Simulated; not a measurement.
# Cs2Ag2Cl4, r2SCANh: a self-consistent calculation at fixed positions

Program: an electronic-structure code (development build), plane waves with its own PAW datasets. The cell is a known structure type with other elements put in, at an estimated volume. It was generated, and needn't be a real material.

## Input

Lengths are in Å, energies in eV and positions fractional. Keys for the starting density, mixing and convergence are left out.

```yaml
crystal:
  lattice:
    - [0.0, 4.408507, 0.0]
    - [9.584339, -2.204254, 0.0]
    - [0.0, 0.0, -5.730086]
  atoms:
    - { symbol: Cs, position: [0.583, 0.166, 0.75] }
    - { symbol: Cs, position: [0.417, 0.834, 0.25] }
    - { symbol: Ag, position: [0.2, 0.4, 0.25] }
    - { symbol: Ag, position: [0.8, 0.6, 0.75] }
    - { symbol: Cl, position: [0.929, 0.858, 0.75] }
    - { symbol: Cl, position: [0.071, 0.142, 0.25] }
    - { symbol: Cl, position: [0.22, 0.44, 0.75] }
    - { symbol: Cl, position: [0.78, 0.56, 0.25] }
kpoints:
  mp_grid: { grid: [3, 1, 2], shift: [0, 0, 0] }
magnetization:
  spin_polarized: false
scf:
  occupations: { method: fermi_dirac }
hamiltonian:
  pseudopotentials: { kind: paw }
  xc: r2scanh
basis:
  ecutwfc: 500
```

## Result

The hybrid ran on the mesh above. Its free energy and density were then corrected to a 4×2×3 mesh, by adding the change that an r2SCAN run showed between the two meshes.

- Free energy: -30925.1601 eV per cell, -3865.6450 eV per atom (its zero depends on the PAW datasets)
- Valence electrons: 84
- k-points at the start of the run: 4
- Spin: not polarised

Electrons near each atom are the smooth valence density's integral over a sphere (radii in Å: Cs 1.40, Ag 1.40, Cl 1.28). The spheres may overlap, only waves up to 11 Å⁻¹ are summed, and the values aren't ionic charges.

| Atom | Electrons |
|---|---|
| Cs 1 | 6.68 |
| Cs 2 | 6.68 |
| Ag 3 | 17.92 |
| Ag 4 | 17.92 |
| Cl 5 | 6.24 |
| Cl 6 | 6.24 |
| Cl 7 | 6.23 |
| Cl 8 | 6.23 |

Long-wave Fourier components of the smooth valence density, as its integral over the cell times exp(-iG·r), in electrons:

| h k l | d, Å | Re | Im |
|---|---|---|---|
| 0 1 0 | 9.584 | -25.4 | 0.00 |
| 0 1 1 | 4.918 | -13.7 | 0.00 |
| 0 1 -1 | 4.918 | 13.7 | 0.00 |
| 0 2 0 | 4.792 | 9.96 | 0.00 |
| 1 0 0 | 4.296 | 12.0 | 0.00 |
| 1 -1 0 | 4.296 | 12.0 | 0.00 |
| 0 2 1 | 3.676 | 19.5 | 0.00 |
| 0 2 -1 | 3.676 | -19.5 | 0.00 |
| 1 1 0 | 3.629 | -25.8 | 0.00 |
| 1 -2 0 | 3.629 | -25.8 | 0.00 |
| 1 0 1 | 3.437 | -25.5 | 0.00 |
| 1 0 -1 | 3.437 | 25.5 | 0.00 |
| 1 -1 1 | 3.437 | 25.5 | 0.00 |
| 1 -1 -1 | 3.437 | -25.5 | 0.00 |

This state isn't known to be the ground state.
